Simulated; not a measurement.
# Dy4N4Gd2H4, PBE: a self-consistent calculation at fixed positions

Program: an electronic-structure code (development build), plane waves with its own PAW datasets. The cell is a stack of two films. It was generated, and needn't be a real material.

## Input

Lengths are in Å, energies in eV and positions fractional. Keys for the starting density, mixing and convergence are left out.

```yaml
crystal:
  lattice:
    - [3.594971, -0.021305, -0.000468]
    - [1.815937, -3.129287, 0.078602]
    - [-0.002317, -0.450666, 17.769164]
  atoms:
    - { symbol: Dy, position: [0.22646, 0.228893, 0.031854] }
    - { symbol: Dy, position: [0.583201, 0.514055, 0.181753] }
    - { symbol: Dy, position: [0.878683, 0.801651, 0.331275] }
    - { symbol: Dy, position: [0.25666, 0.181605, 0.47816] }
    - { symbol: "N", position: [0.959798, 0.759724, 0.116646] }
    - { symbol: "N", position: [0.25311, 0.194018, 0.26003] }
    - { symbol: "N", position: [0.577502, 0.474067, 0.388801] }
    - { symbol: "N", position: [0.908017, 0.852595, 0.539389] }
    - { symbol: Gd, position: [0.525552, 0.383163, 0.622835] }
    - { symbol: Gd, position: [0.907591, 0.734195, 0.816788] }
    - { symbol: H, position: [0.858676, 0.839263, 0.671915] }
    - { symbol: H, position: [0.236498, 0.060218, 0.865857] }
    - { symbol: H, position: [0.562414, 0.416097, 0.760704] }
    - { symbol: H, position: [0.816136, 0.797501, 0.947272] }
kpoints:
  mp_grid: { grid: [6, 6, 1], shift: [0.5, 0.5, 0.5] }
magnetization:
  spin_polarized: false
scf:
  occupations: { method: fermi_dirac }
  lower_state_search: "off"
hamiltonian:
  pseudopotentials: { kind: paw }
  xc: pbe
basis:
  ecutwfc: 420
```

## Result

- Free energy: -62668.7134 eV per cell, -4476.3367 eV per atom (its zero depends on the PAW datasets)
- Energy extrapolated to zero smearing: -62666.6520 eV per cell
- Valence electrons: 140
- k-points at the start of the run: 18
- Spin: not polarised

Electrons near each atom are the smooth valence density's integral over a sphere (radii in Å: Dy 1.40, N 1.02, Gd 1.40, H 0.66). The spheres may overlap, only waves up to 11 Å⁻¹ are summed, and the values aren't ionic charges.

| Atom | Electrons |
|---|---|
| Dy 1 | 17.93 |
| Dy 2 | 18.10 |
| Dy 3 | 18.19 |
| Dy 4 | 18.10 |
| N 5 | 4.81 |
| N 6 | 4.76 |
| N 7 | 4.79 |
| N 8 | 4.83 |
| Gd 9 | 16.04 |
| Gd 10 | 15.84 |
| H 11 | 0.71 |
| H 12 | 0.68 |
| H 13 | 0.67 |
| H 14 | 0.64 |

Long-wave Fourier components of the smooth valence density, as its integral over the cell times exp(-iG·r), in electrons:

| h k l | d, Å | Re | Im |
|---|---|---|---|
| 0 0 1 | 17.752 | -11.2 | -20.5 |
| 0 0 2 | 8.876 | 2.45 | -5.50 |
| 0 0 3 | 5.917 | -7.58 | -4.41 |
| 0 0 4 | 4.438 | -2.01 | -18.7 |
| 0 0 5 | 3.550 | 17.1 | -11.7 |
| 1 1 0 | 3.130 | -17.9 | 15.7 |
| 0 1 0 | 3.115 | -10.0 | -4.42 |
| 1 0 0 | 3.098 | 1.32 | -0.91 |
| 1 1 1 | 3.095 | -16.8 | -7.26 |
| 0 1 1 | 3.095 | -4.04 | 6.19 |
| 1 1 -1 | 3.069 | 4.14 | -9.88 |
| 1 0 -1 | 3.065 | 6.82 | -5.58 |
| 0 1 -1 | 3.042 | -5.01 | 1.57 |
| 1 0 1 | 3.038 | 6.49 | 0.24 |

This state isn't known to be the ground state.
